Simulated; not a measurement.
# Ge2O4, r2SCAN with spin-orbit coupling: a self-consistent calculation at fixed positions

Program: an electronic-structure code (development build), plane waves with its own PAW datasets. The cell is strained, with displaced atoms. It was generated, and needn't be a real material.

## Input

Lengths are in Å, energies in eV and positions fractional. Keys for the starting density, mixing and convergence are left out.

```yaml
crystal:
  lattice:
    - [4.36057, 0.017471, 0.03256]
    - [0.017471, 4.368056, 0.017351]
    - [0.021181, 0.011287, 2.851854]
  atoms:
    - { symbol: Ge, position: [0.011268, 0.992803, 0.005574] }
    - { symbol: Ge, position: [0.496612, 0.481385, 0.491665] }
    - { symbol: O, position: [0.307013, 0.315221, 0.996272] }
    - { symbol: O, position: [0.200614, 0.797529, 0.500333] }
    - { symbol: O, position: [0.706759, 0.689256, 0.997835] }
    - { symbol: O, position: [0.817122, 0.203187, 0.502117] }
kpoints:
  mp_grid: { grid: [4, 4, 6], shift: [0.0, 0.5, 0.5] }
magnetization:
  noncollinear: true
  spin_orbit: true
scf:
  occupations: { method: methfessel_paxton, width: 0.086 }
hamiltonian:
  pseudopotentials: { kind: paw_fr }
  xc: r2scan
basis:
  ecutwfc: 500
```

## Result

- Free energy: -10874.8271 eV per cell, -1812.4712 eV per atom (its zero depends on the PAW datasets)
- Energy extrapolated to zero smearing: -10874.8271 eV per cell
- Valence electrons: 52
- k-points at the start of the run: 48
- Spin: spinor wavefunctions, with every site's spin moment under 0.01 μB

Electrons near each atom are the smooth valence density's integral over a sphere (radii in Å: Ge 1.40, O 0.95). The spheres may overlap, only waves up to 11 Å⁻¹ are summed, and the values aren't ionic charges.

| Atom | Electrons |
|---|---|
| Ge 1 | 14.53 |
| Ge 2 | 14.79 |
| O 3 | 5.94 |
| O 4 | 5.91 |
| O 5 | 5.87 |
| O 6 | 5.89 |

Long-wave Fourier components of the smooth valence density, as the integral over the cell of the density times exp(-iG·r), in electrons:

| h k l | d, Å | Re | Im |
|---|---|---|---|
| 0 1 0 | 4.368 | -0.94 | -0.70 |
| 1 0 0 | 4.360 | 0.48 | -1.03 |
| 1 1 0 | 3.098 | 21.2 | 0.93 |
| 1 -1 0 | 3.074 | 20.9 | -1.90 |
| 0 0 1 | 2.852 | 0.01 | -0.58 |
| 1 0 1 | 2.403 | 11.5 | -0.05 |
| 0 1 1 | 2.396 | 11.4 | 1.48 |
| 0 1 -1 | 2.379 | 11.3 | 1.26 |
| 1 0 -1 | 2.370 | 11.5 | -0.29 |
| 0 2 0 | 2.184 | 5.01 | 2.72 |
| 2 0 0 | 2.180 | 5.09 | 0.28 |
| 1 1 1 | 2.115 | -11.6 | -1.27 |
| 1 -1 1 | 2.096 | 11.6 | -1.20 |
| 1 -1 -1 | 2.085 | 11.7 | -0.03 |

This state isn't known to be the ground state.
